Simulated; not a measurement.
# PdCl3N, PBE with spin-orbit coupling: a self-consistent calculation at fixed positions

Program: an electronic-structure code (development build), plane waves with its own PAW datasets. The cell is a known structure type with other elements put in, then strained and with its atoms displaced. It was generated, and needn't be a real material.

## Input

Lengths are in Å, energies in eV and positions fractional. Keys for the starting density, mixing and convergence are left out.

```yaml
crystal:
  lattice:
    - [4.737551, 0.016775, -0.029829]
    - [0.016775, 4.828845, 0.019217]
    - [-0.029829, 0.019217, 4.925645]
  atoms:
    - { symbol: Pd, position: [0.027637, 0.000878, 0.97924], spin: 1, spin_axis: [0.99997, 0.00354, -0.0063] }
    - { symbol: Cl, position: [0.016827, 0.451791, 0.485005] }
    - { symbol: Cl, position: [0.488327, 0.009949, 0.531054] }
    - { symbol: Cl, position: [0.479604, 0.508368, 0.978706] }
    - { symbol: "N", position: [0.51863, 0.48091, 0.484121] }
kpoints:
  mp_grid: { grid: [4, 4, 4], shift: [0.0, 0.5, 0.5] }
magnetization:
  noncollinear: true
  spin_orbit: true
scf:
  occupations: { method: fermi_dirac, width: 0.0994 }
hamiltonian:
  pseudopotentials: { kind: paw_fr }
  xc: pbe
basis:
  ecutwfc: 420
```

## Result

- Free energy: -10591.1474 eV per cell, -2118.2295 eV per atom (its zero depends on the PAW datasets)
- Energy extrapolated to zero smearing: -10591.0326 eV per cell
- Valence electrons: 44
- k-points at the start of the run: 64
- Spin: spinor wavefunctions
- Total spin moment of the cell: about (0.3, 0.0, 0.1) μB

Electrons near each atom are the smooth valence density's integral over a sphere (radii in Å: Pd 1.40, Cl 1.28, N 1.02). The spheres may overlap, only waves up to 11 Å⁻¹ are summed, and the values aren't ionic charges. The spin moments are the program's own, under a smooth weight round each atom that overlaps its neighbours', so an atom can show some of a neighbour's spin and they needn't add up to the total.

| Atom | Electrons | Spin moment (x, y, z), μB |
|---|---|---|
| Pd 1 | 16.61 | 0.61, -0.01, 0.15 |
| Cl 2 | 6.00 | 0.05, 0.00, 0.01 |
| Cl 3 | 5.99 | 0.04, 0.00, 0.01 |
| Cl 4 | 5.99 | 0.01, 0.00, 0.01 |
| N 5 | 4.13 | -0.52, 0.04, -0.12 |

Long-wave Fourier components of the smooth valence density, as its integral over the cell times exp(-iG·r), in electrons:

| h k l | d, Å | Re | Im |
|---|---|---|---|
| 0 0 1 | 4.925 | 5.45 | 2.79 |
| 0 1 0 | 4.829 | 5.68 | -2.21 |
| 1 0 0 | 4.737 | 5.30 | -3.70 |
| 0 1 1 | 3.462 | 11.7 | 4.65 |
| 1 0 -1 | 3.436 | 11.3 | -2.68 |
| 0 1 -1 | 3.434 | 11.9 | -0.63 |
| 1 1 0 | 3.394 | 11.8 | -2.81 |
| 1 0 1 | 3.393 | 12.0 | -2.10 |
| 1 -1 0 | 3.370 | 12.0 | -1.15 |
| 1 -1 -1 | 2.800 | 16.4 | -2.61 |
| 1 1 -1 | 2.799 | 16.7 | -2.30 |
| 1 1 1 | 2.790 | 17.0 | 0.12 |
| 1 -1 1 | 2.763 | 16.8 | -0.19 |
| 0 0 2 | 2.463 | 18.9 | 3.25 |

This state isn't known to be the ground state.
